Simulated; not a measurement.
# Zr4Si4, a composed functional: a self-consistent calculation at fixed positions

Program: an electronic-structure code (development build), plane waves with its own PAW datasets. The cell is disordered. It was generated, and needn't be a real material.

## Input

Lengths are in Å, energies in eV and positions fractional. Keys for the starting density, mixing and convergence are left out.

```yaml
crystal:
  lattice:
    - [5.434848, 0.287867, 0.957579]
    - [-0.366749, 5.46197, 0.127434]
    - [1.108252, -0.58301, 5.171502]
  atoms:
    - { symbol: Zr, position: [0.297342, 0.272362, 0.162431] }
    - { symbol: Zr, position: [0.76476, 0.250335, 0.254229] }
    - { symbol: Zr, position: [0.946494, 0.568163, 0.665752] }
    - { symbol: Zr, position: [0.426126, 0.602286, 0.724261] }
    - { symbol: Si, position: [0.011284, 0.666964, 0.172339] }
    - { symbol: Si, position: [0.19314, 0.15768, 0.663226] }
    - { symbol: Si, position: [0.340438, 0.791676, 0.327587] }
    - { symbol: Si, position: [0.587639, 0.047378, 0.699986] }
kpoints:
  mp_grid: { grid: [4, 4, 4], shift: [0.0, 0.5, 0.5] }
magnetization:
  spin_polarized: false
scf:
  occupations: { method: fermi_dirac, width: 0.0173 }
  lower_state_search: "off"
hamiltonian:
  pseudopotentials: { kind: paw }
  xc: { exchange: r2scan, correlation: pbe }
basis:
  ecutwfc: 500
```

## Result

- Free energy: -19333.5339 eV per cell, -2416.6917 eV per atom (its zero depends on the PAW datasets)
- Energy extrapolated to zero smearing: -19333.5316 eV per cell
- Valence electrons: 64
- k-points at the start of the run: 32
- Spin: not polarised

Electrons near each atom are the smooth valence density's integral over a sphere (radii in Å: Zr 1.40, Si 1.40). The spheres may overlap, only waves up to 11 Å⁻¹ are summed, and the values aren't ionic charges.

| Atom | Electrons |
|---|---|
| Zr 1 | 10.39 |
| Zr 2 | 10.21 |
| Zr 3 | 10.30 |
| Zr 4 | 10.39 |
| Si 5 | 3.71 |
| Si 6 | 3.60 |
| Si 7 | 3.59 |
| Si 8 | 3.62 |

Long-wave Fourier components of the smooth valence density, as its integral over the cell times exp(-iG·r), in electrons:

| h k l | d, Å | Re | Im |
|---|---|---|---|
| 0 1 0 | 5.446 | -14.1 | -7.28 |
| 1 0 0 | 5.137 | -1.50 | -4.28 |
| 0 0 1 | 4.921 | -3.72 | 0.05 |
| 1 0 1 | 4.471 | -0.65 | -5.16 |
| 0 1 -1 | 3.857 | 18.5 | 2.86 |
| 1 1 0 | 3.793 | -1.38 | 2.11 |
| 1 -1 0 | 3.683 | -4.85 | 0.15 |
| 1 -1 1 | 3.579 | 2.67 | 1.78 |
| 0 1 1 | 3.475 | -13.1 | -12.3 |
| 1 1 1 | 3.344 | 1.46 | 0.24 |
| 1 0 -1 | 3.038 | -3.55 | -2.39 |
| 1 1 -1 | 2.751 | -2.84 | 3.49 |
| 2 0 1 | 2.726 | -5.62 | 14.1 |
| 0 2 0 | 2.723 | -6.19 | -9.04 |

This state isn't known to be the ground state.
